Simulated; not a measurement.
# Rb2B2H8, a composed functional: a self-consistent calculation at fixed positions

Program: an electronic-structure code (development build), plane waves with its own PAW datasets. The cell is strained, with displaced atoms. It was generated, and needn't be a real material.

## Input

Lengths are in Å, energies in eV and positions fractional. Keys for the starting density, mixing and convergence are left out.

```yaml
crystal:
  lattice:
    - [-0.060101, 5.077994, -0.039593]
    - [5.060938, -0.060101, -0.034497]
    - [2.527351, 2.539858, -4.077388]
  atoms:
    - { symbol: Rb, position: [0.206429, 0.232274, 0.567193] }
    - { symbol: Rb, position: [0.746638, 0.728012, 0.493895] }
    - { symbol: B, position: [0.514906, 0.993818, 0.018781] }
    - { symbol: B, position: [0.010911, 0.503045, 0.984445] }
    - { symbol: H, position: [0.441972, 0.183062, 0.858691] }
    - { symbol: H, position: [0.805083, 0.284245, 0.14404] }
    - { symbol: H, position: [0.688229, 0.968413, 0.856343] }
    - { symbol: H, position: [0.028363, 0.557856, 0.172185] }
    - { symbol: H, position: [0.55527, 0.094969, 0.143409] }
    - { symbol: H, position: [0.196979, 0.442702, 0.832105] }
    - { symbol: H, position: [0.285326, 0.767937, 0.174927] }
    - { symbol: H, position: [0.959639, 0.710574, 0.857896] }
kpoints:
  mp_grid: { grid: [4, 4, 5], shift: [0.5, 0.5, 0.0] }
magnetization:
  spin_polarized: false
scf:
  occupations: { method: fermi_dirac, width: 0.0207 }
  lower_state_search: "off"
hamiltonian:
  pseudopotentials: { kind: paw }
  xc: { exchange: rpw86, correlation: lda }
basis:
  ecutwfc: 420
```

## Result

- Free energy: -7151.8455 eV per cell, -595.9871 eV per atom (its zero depends on the PAW datasets)
- Energy extrapolated to zero smearing: -7151.8455 eV per cell
- Valence electrons: 32
- k-points at the start of the run: 40
- Spin: not polarised

Electrons near each atom are the smooth valence density's integral over a sphere (radii in Å: Rb 1.40, B 1.15, H 0.66). The spheres may overlap, only waves up to 11 Å⁻¹ are summed, and the values aren't ionic charges.

| Atom | Electrons |
|---|---|
| Rb 1 | 7.59 |
| Rb 2 | 7.56 |
| B 3 | 4.20 |
| B 4 | 4.15 |
| H 5 | 0.89 |
| H 6 | 0.90 |
| H 7 | 1.05 |
| H 8 | 0.85 |
| H 9 | 0.92 |
| H 10 | 0.95 |
| H 11 | 0.84 |
| H 12 | 0.95 |

Long-wave Fourier components of the smooth valence density, as its integral over the cell times exp(-iG·r), in electrons:

| h k l | d, Å | Re | Im |
|---|---|---|---|
| 1 0 1 | 4.329 | 1.33 | 0.58 |
| 0 1 1 | 4.315 | 3.15 | -0.55 |
| 1 0 0 | 4.268 | 1.58 | 0.24 |
| 0 1 0 | 4.262 | -0.17 | -0.14 |
| 0 0 1 | 4.040 | -2.69 | 1.94 |
| 1 -1 0 | 3.627 | 2.93 | 0.41 |
| 1 1 1 | 3.542 | 3.38 | 1.06 |
| 1 -1 1 | 2.701 | -11.3 | 3.51 |
| 1 -1 -1 | 2.697 | -10.6 | -3.62 |
| 1 1 2 | 2.691 | -10.7 | -1.60 |
| 1 1 0 | 2.636 | -10.5 | 0.89 |
| 2 0 1 | 2.538 | 9.15 | 0.30 |
| 0 2 1 | 2.530 | 7.94 | 0.42 |
| 1 0 2 | 2.395 | -1.87 | 1.24 |

This state isn't known to be the ground state.
